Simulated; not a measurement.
# TlC, PBEsol: a self-consistent calculation at fixed positions

Program: an electronic-structure code (development build), plane waves with its own PAW datasets. The cell is strained, with displaced atoms. It was generated, and needn't be a real material.

## Input

Lengths are in Å, energies in eV and positions fractional. Keys for the starting density, mixing and convergence are left out.

```yaml
crystal:
  lattice:
    - [3.973045, -0.014353, -0.032626]
    - [-0.014353, 4.13422, 0.097048]
    - [-0.032626, 0.097048, 4.152928]
  atoms:
    - { symbol: Tl, position: [0.000336, 0.906196, 0.017873] }
    - { symbol: C, position: [0.540161, 0.526063, 0.582273] }
kpoints:
  mp_grid: { grid: [5, 4, 4], shift: [0.5, 0.0, 0.0] }
magnetization:
  spin_polarized: false
scf:
  occupations: { method: fermi_dirac }
  lower_state_search: "off"
hamiltonian:
  pseudopotentials: { kind: paw }
  xc: pbesol
basis:
  ecutwfc: 420
```

## Result

- Free energy: -11535.2891 eV per cell, -5767.6445 eV per atom (its zero depends on the PAW datasets)
- Energy extrapolated to zero smearing: -11535.2358 eV per cell
- Valence electrons: 17
- k-points at the start of the run: 42
- Spin: not polarised

Electrons near each atom are the smooth valence density's integral over a sphere (radii in Å: Tl 1.40, C 1.06). The spheres may overlap, only waves up to 11 Å⁻¹ are summed, and the values aren't ionic charges.

| Atom | Electrons |
|---|---|
| Tl 1 | 11.07 |
| C 2 | 2.91 |

Long-wave Fourier components of the smooth valence density, as its integral over the cell times exp(-iG·r), in electrons:

| h k l | d, Å | Re | Im |
|---|---|---|---|
| 0 0 1 | 4.149 | 6.41 | 0.42 |
| 0 1 0 | 4.131 | 4.61 | 5.46 |
| 1 0 0 | 3.973 | 6.01 | 0.68 |
| 0 1 1 | 2.998 | 7.75 | 1.83 |
| 1 0 -1 | 2.892 | 8.52 | 1.25 |
| 1 -1 0 | 2.873 | 7.46 | -3.84 |
| 0 1 -1 | 2.861 | 6.86 | 4.91 |
| 1 1 0 | 2.854 | 7.23 | 2.81 |
| 1 0 1 | 2.847 | 7.86 | -2.10 |
| 1 -1 -1 | 2.412 | 3.35 | -3.04 |
| 1 1 1 | 2.375 | 3.75 | 3.48 |
| 1 1 -1 | 2.329 | 2.47 | 3.09 |
| 1 -1 1 | 2.315 | 2.67 | -2.44 |
| 0 0 2 | 2.075 | 4.57 | -1.85 |

This state isn't known to be the ground state.
